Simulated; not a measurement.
# Os2LuSi2, r2SCAN: a self-consistent calculation at fixed positions

Program: an electronic-structure code (development build), plane waves with its own PAW datasets. The cell matches entry 1538244 of the Crystallography Open Database, at 0.989 times its volume per atom.

## Input

Lengths are in Å, energies in eV and positions fractional. Keys for the starting density, mixing and convergence are left out.

```yaml
crystal:
  lattice:
    - [0.0, 4.104519, 0.0]
    - [4.104519, 0.0, 0.0]
    - [2.052259, 2.052259, -4.769061]
  atoms:
    - { symbol: Os, position: [0.75, 0.25, 0.5] }
    - { symbol: Os, position: [0.25, 0.75, 0.5] }
    - { symbol: Lu, position: [0.0, 0.0, 0.0] }
    - { symbol: Si, position: [0.375, 0.375, 0.25] }
    - { symbol: Si, position: [0.625, 0.625, 0.75] }
kpoints:
  mp_grid: { grid: [5, 5, 4], shift: [0.0, 0.0, 0.5] }
magnetization:
  spin_polarized: false
scf:
  occupations: { method: fermi_dirac }
  lower_state_search: "off"
hamiltonian:
  pseudopotentials: { kind: paw }
  xc: r2scan
basis:
  ecutwfc: 500
```

## Result

- Free energy: -38820.8297 eV per cell, -7764.1659 eV per atom (its zero depends on the PAW datasets)
- Energy extrapolated to zero smearing: -38820.7892 eV per cell
- Valence electrons: 65
- k-points at the start of the run: 30
- Spin: not polarised

Electrons near each atom are the smooth valence density's integral over a sphere (radii in Å: Os 1.40, Lu 1.40, Si 1.40). The spheres may overlap, only waves up to 11 Å⁻¹ are summed, and the values aren't ionic charges.

| Atom | Electrons |
|---|---|
| Os 1 | 15.27 |
| Os 2 | 15.27 |
| Lu 3 | 22.82 |
| Si 4 | 4.27 |
| Si 5 | 4.27 |

Long-wave Fourier components of the smooth valence density, as its integral over the cell times exp(-iG·r), in electrons:

| h k l | d, Å | Re | Im |
|---|---|---|---|
| 0 0 1 | 4.769 | -4.45 | 0.00 |
| 0 1 0 | 3.770 | 16.7 | 0.00 |
| 0 1 1 | 3.770 | 16.7 | 0.00 |
| 1 0 0 | 3.770 | 16.7 | 0.00 |
| 1 0 1 | 3.770 | 16.7 | 0.00 |
| 1 1 1 | 2.902 | 1.16 | 0.00 |
| 1 -1 0 | 2.902 | 1.16 | 0.00 |
| 0 1 -1 | 2.514 | 16.1 | 0.00 |
| 1 0 -1 | 2.514 | 16.1 | 0.00 |
| 0 1 2 | 2.514 | 16.1 | 0.00 |
| 1 0 2 | 2.514 | 16.1 | 0.00 |
| 1 1 0 | 2.479 | 29.6 | 0.00 |
| 1 1 2 | 2.479 | 29.6 | 0.00 |
| 1 -1 1 | 2.479 | 29.6 | 0.00 |

This state isn't known to be the ground state.
